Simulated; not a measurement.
# Na6O5Pb, r2SCAN: a self-consistent calculation at fixed positions

Program: an electronic-structure code (development build), plane waves with its own PAW datasets. The cell is a slab in vacuum. It was generated, and needn't be a real material.

## Input

Lengths are in Å, energies in eV and positions fractional. Keys for the starting density, mixing and convergence are left out.

```yaml
crystal:
  lattice:
    - [9.913433, 0.0, 0.0]
    - [3.04676, -7.116764, 0.0]
    - [0.0, 0.0, 12.256988]
  atoms:
    - { symbol: Na, position: [0.607241, 0.758266, 0.15158] }
    - { symbol: Na, position: [0.607546, 0.186083, 0.139445] }
    - { symbol: Na, position: [0.910075, 0.533568, 0.089098] }
    - { symbol: Na, position: [0.929579, 0.154696, 0.095878] }
    - { symbol: O, position: [0.259463, 0.426829, 0.108017] }
    - { symbol: O, position: [0.609243, 0.48755, 0.151371] }
    - { symbol: O, position: [0.271729, 0.903035, 0.13217] }
    - { symbol: O, position: [0.936795, 0.822269, 0.066902] }
    - { symbol: O, position: [0.495384, 0.093751, 0.01786] }
    - { symbol: Na, position: [0.097431, 0.733443, 0.149468] }
    - { symbol: Na, position: [0.387906, 0.640407, 0.072557] }
    - { symbol: Pb, position: [0.276804, 0.164062, 0.090288] }
kpoints:
  mp_grid: { grid: [2, 3, 1], shift: [0.0, 0.5, 0.0] }
magnetization:
  spin_polarized: false
scf:
  occupations: { method: fermi_dirac }
  lower_state_search: "off"
hamiltonian:
  pseudopotentials: { kind: paw }
  xc: r2scan
basis:
  ecutwfc: 500
```

## Result

- Free energy: -23688.2514 eV per cell, -1974.0209 eV per atom (its zero depends on the PAW datasets)
- Energy extrapolated to zero smearing: -23688.1328 eV per cell
- Valence electrons: 98
- k-points at the start of the run: 4
- Spin: not polarised

Electrons near each atom are the smooth valence density's integral over a sphere (radii in Å: Na 1.40, O 0.95, Pb 1.40). The spheres may overlap, only waves up to 11 Å⁻¹ are summed, and the values aren't ionic charges.

| Atom | Electrons |
|---|---|
| Na 1 | 8.35 |
| Na 2 | 8.35 |
| Na 3 | 8.19 |
| Na 4 | 8.14 |
| O 5 | 5.57 |
| O 6 | 5.49 |
| O 7 | 5.55 |
| O 8 | 5.52 |
| O 9 | 5.49 |
| Na 10 | 8.95 |
| Na 11 | 8.48 |
| Pb 12 | 12.17 |

Long-wave Fourier components of the smooth valence density, as the integral over the cell of the density times exp(-iG·r), in electrons:

| h k l | d, Å | Re | Im |
|---|---|---|---|
| 0 0 1 | 12.257 | 73.2 | -57.4 |
| 1 0 0 | 9.113 | -6.63 | -10.1 |
| 1 0 1 | 7.313 | -7.90 | -5.37 |
| 1 0 -1 | 7.313 | 0.52 | -12.9 |
| 1 1 0 | 7.134 | -2.22 | 2.30 |
| 0 1 0 | 7.117 | 1.50 | 2.32 |
| 1 1 1 | 6.166 | -4.43 | 0.19 |
| 1 1 -1 | 6.166 | -3.32 | 5.14 |
| 0 1 1 | 6.154 | 6.55 | 1.38 |
| 0 1 -1 | 6.154 | -1.80 | -2.20 |
| 0 0 2 | 6.128 | 18.2 | -77.8 |
| 1 0 2 | 5.086 | -6.08 | -4.09 |
| 1 0 -2 | 5.086 | 9.22 | -8.21 |
| 2 1 0 | 4.787 | 3.73 | 8.15 |

This state isn't known to be the ground state.
